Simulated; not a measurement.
# K2O4Cr2, r2SCAN +U: a self-consistent calculation at fixed positions

Program: an electronic-structure code (development build), plane waves with its own PAW datasets. The cell matches entry 1534559 of the Crystallography Open Database, at 1.041 times its volume per atom.

## Input

Lengths are in Å, energies in eV and positions fractional. Keys for the starting density, mixing and convergence are left out.

```yaml
crystal:
  lattice:
    - [1.54266631, 0.89066247, 6.0445759]
    - [-3.08533262, 1.78132493, 12.0891518]
    - [0.0, -1.78132493, 6.0445759]
  atoms:
    - { symbol: K, position: [0.0, 0.0, 0.0] }
    - { symbol: K, position: [0.0, 0.5, 0.0] }
    - { symbol: O, position: [0.2241, 0.11205, 0.2241] }
    - { symbol: O, position: [0.2241, 0.61205, 0.2241] }
    - { symbol: O, position: [0.7759, 0.38795, 0.7759] }
    - { symbol: O, position: [0.7759, 0.88795, 0.7759] }
    - { symbol: Cr, position: [0.5, 0.25, 0.5] }
    - { symbol: Cr, position: [0.5, 0.75, 0.5] }
kpoints:
  mp_grid: { grid: [7, 4, 7], shift: [0.5, 0.5, 0.5] }
magnetization:
  spin_polarized: true
scf:
  occupations: { method: fermi_dirac }
hamiltonian:
  pseudopotentials: { kind: paw }
  xc: r2scan
  hubbard:
    projectors: all-electron-ortho-atomic
    sites: [{ species: Cr, l: d, u_eff: 6.08 }]
basis:
  ecutwfc: 500
```

## Result

- Free energy: -12125.3038 eV per cell, -1515.6630 eV per atom (its zero depends on the PAW datasets)
- Energy extrapolated to zero smearing: -12125.3038 eV per cell
- Valence electrons: 70
- k-points at the start of the run: 56
- Spin: collinear
- Total spin moment of the cell: about 6.0 μB

Electrons near each atom are the smooth valence density's integral over a sphere (radii in Å: K 1.40, O 0.95, Cr 1.40). The spheres may overlap, only waves up to 11 Å⁻¹ are summed, and the values aren't ionic charges. The spin moments are the program's own, from other spheres that don't overlap.

| Atom | Electrons | Spin moment, μB |
|---|---|---|
| K 1 | 7.96 | 0.00 |
| K 2 | 7.96 | 0.00 |
| O 3 | 5.76 | -0.07 |
| O 4 | 5.76 | -0.07 |
| O 5 | 5.76 | -0.07 |
| O 6 | 5.76 | -0.07 |
| Cr 7 | 13.54 | 2.63 |
| Cr 8 | 13.54 | 2.63 |

Long-wave Fourier components of the smooth valence density, as its integral over the cell times exp(-iG·r), in electrons:

| h k l | d, Å | Re | Im |
|---|---|---|---|
| 1 2 1 | 6.045 | -20.3 | 0.00 |
| 2 4 2 | 3.022 | 18.1 | 0.00 |
| 0 0 1 | 2.643 | -5.29 | 0.00 |
| 1 0 0 | 2.643 | -5.29 | 0.00 |
| 0 2 0 | 2.643 | -5.29 | 0.00 |
| 1 2 0 | 2.563 | 9.71 | 0.00 |
| 0 2 1 | 2.563 | 9.71 | 0.00 |
| 1 0 1 | 2.563 | 9.71 | 0.00 |
| 1 2 2 | 2.302 | 34.3 | 0.00 |
| 2 2 1 | 2.302 | 34.3 | 0.00 |
| 1 4 1 | 2.302 | 34.3 | 0.00 |
| 2 4 1 | 2.151 | 2.14 | 0.00 |
| 1 4 2 | 2.151 | 2.14 | 0.00 |
| 2 2 2 | 2.151 | 2.14 | 0.00 |

This state isn't known to be the ground state.
